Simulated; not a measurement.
# Mo6K2, PBE with spin-orbit coupling: a self-consistent calculation at fixed positions

Program: an electronic-structure code (development build), plane waves with its own PAW datasets. The cell is a known structure type with other elements put in, at an estimated volume. It was generated, and needn't be a real material.

## Input

Lengths are in Å, energies in eV and positions fractional. Keys for the starting density, mixing and convergence are left out.

```yaml
crystal:
  lattice:
    - [5.444907, 0.0, 0.0]
    - [0.0, 5.444907, 0.0]
    - [0.0, 0.0, 5.444907]
  atoms:
    - { symbol: Mo, position: [0.25, 0.0, 0.5] }
    - { symbol: Mo, position: [0.5, 0.75, 0.0] }
    - { symbol: Mo, position: [0.75, 0.0, 0.5] }
    - { symbol: Mo, position: [0.5, 0.25, 0.0] }
    - { symbol: Mo, position: [0.0, 0.5, 0.75] }
    - { symbol: Mo, position: [0.0, 0.5, 0.25] }
    - { symbol: K, position: [0.0, 0.0, 0.0] }
    - { symbol: K, position: [0.5, 0.5, 0.5] }
kpoints:
  mp_grid: { grid: [4, 4, 4], shift: [0.0, 0.0, 0.0] }
magnetization:
  noncollinear: true
  spin_orbit: true
scf:
  occupations: { method: fermi_dirac }
hamiltonian:
  pseudopotentials: { kind: paw_fr }
  xc: pbe
basis:
  ecutwfc: 420
```

## Result

- Free energy: -32803.9644 eV per cell, -4100.4956 eV per atom (its zero depends on the PAW datasets)
- Energy extrapolated to zero smearing: -32803.7579 eV per cell
- Valence electrons: 102
- k-points at the start of the run: 10
- Spin: spinor wavefunctions, with every site's spin moment under 0.01 μB

Electrons near each atom are the smooth valence density's integral over a sphere (radii in Å: Mo 1.40, K 1.40). The spheres may overlap, only waves up to 11 Å⁻¹ are summed, and the values aren't ionic charges.

| Atom | Electrons |
|---|---|
| Mo 1 | 12.39 |
| Mo 2 | 12.39 |
| Mo 3 | 12.39 |
| Mo 4 | 12.39 |
| Mo 5 | 12.39 |
| Mo 6 | 12.39 |
| K 7 | 8.24 |
| K 8 | 8.24 |

Long-wave Fourier components of the smooth valence density, as its integral over the cell times exp(-iG·r), in electrons:

| h k l | d, Å | Re | Im |
|---|---|---|---|
| 0 1 1 | 3.850 | -6.87 | 0.00 |
| 0 1 -1 | 3.850 | -6.87 | 0.00 |
| 1 0 1 | 3.850 | -6.87 | 0.00 |
| 1 0 -1 | 3.850 | -6.87 | 0.00 |
| 1 1 0 | 3.850 | -6.87 | 0.00 |
| 1 -1 0 | 3.850 | -6.87 | 0.00 |
| 0 0 2 | 2.723 | 23.1 | 0.00 |
| 0 2 0 | 2.723 | 23.1 | 0.00 |
| 2 0 0 | 2.723 | 23.1 | 0.00 |
| 0 1 2 | 2.435 | 23.6 | 0.00 |
| 0 1 -2 | 2.435 | 23.6 | 0.00 |
| 0 2 1 | 2.435 | -23.6 | 0.00 |
| 0 2 -1 | 2.435 | -23.6 | 0.00 |
| 1 0 2 | 2.435 | -23.6 | 0.00 |

This state isn't known to be the ground state.
